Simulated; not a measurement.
# Tl2K2O2, a composed functional: a self-consistent calculation at fixed positions

Program: an electronic-structure code (development build), plane waves with its own PAW datasets. The cell is disordered. It was generated, and needn't be a real material.

## Input

Lengths are in Å, energies in eV and positions fractional. Keys for the starting density, mixing and convergence are left out.

```yaml
crystal:
  lattice:
    - [4.006042, 0.580613, -0.541323]
    - [0.294903, 6.152853, 0.2589]
    - [1.29838, 0.847487, 5.923037]
  atoms:
    - { symbol: Tl, position: [0.792379, 0.733396, 0.543073] }
    - { symbol: Tl, position: [0.277162, 0.967901, 0.253093] }
    - { symbol: K, position: [0.824517, 0.127487, 0.821122] }
    - { symbol: K, position: [0.199549, 0.555905, 0.011555] }
    - { symbol: O, position: [0.880981, 0.387384, 0.406602] }
    - { symbol: O, position: [0.716688, 0.153349, 0.313845] }
kpoints:
  mp_grid: { grid: [5, 3, 3], shift: [0.5, 0.0, 0.0] }
magnetization:
  spin_polarized: false
scf:
  occupations: { method: fermi_dirac }
  lower_state_search: "off"
hamiltonian:
  pseudopotentials: { kind: paw }
  xc: { exchange: { pbe: 0.11, rpbe: 0.89 }, correlation: lda }
basis:
  ecutwfc: 420
```

## Result

- Free energy: -27380.9670 eV per cell, -4563.4945 eV per atom (its zero depends on the PAW datasets)
- Energy extrapolated to zero smearing: -27380.9156 eV per cell
- Valence electrons: 56
- k-points at the start of the run: 23
- Spin: not polarised

Electrons near each atom are the smooth valence density's integral over a sphere (radii in Å: Tl 1.40, K 1.40, O 0.95). The spheres may overlap, only waves up to 11 Å⁻¹ are summed, and the values aren't ionic charges.

| Atom | Electrons |
|---|---|
| Tl 1 | 11.36 |
| Tl 2 | 11.37 |
| K 3 | 7.88 |
| K 4 | 7.87 |
| O 5 | 5.44 |
| O 6 | 5.47 |

Long-wave Fourier components of the smooth valence density, as the integral over the cell of the density times exp(-iG·r), in electrons:

| h k l | d, Å | Re | Im |
|---|---|---|---|
| 0 0 1 | 5.999 | -7.15 | -10.2 |
| 0 1 0 | 5.968 | 6.58 | 1.85 |
| 0 1 1 | 4.657 | -3.36 | -10.0 |
| 1 0 0 | 4.006 | 8.25 | 8.04 |
| 0 1 -1 | 3.904 | 1.43 | 1.25 |
| 1 1 0 | 3.620 | 0.74 | -0.66 |
| 1 0 1 | 3.440 | -10.4 | -11.9 |
| 1 1 1 | 3.356 | 0.51 | 7.46 |
| 1 0 -1 | 3.232 | 6.50 | -17.2 |
| 1 -1 0 | 3.094 | -9.78 | 1.39 |
| 0 0 2 | 2.999 | -0.54 | 6.91 |
| 0 2 0 | 2.984 | 2.40 | -6.63 |
| 1 1 -1 | 2.893 | 15.1 | 7.13 |
| 0 1 2 | 2.890 | -5.20 | 11.9 |

This state isn't known to be the ground state.
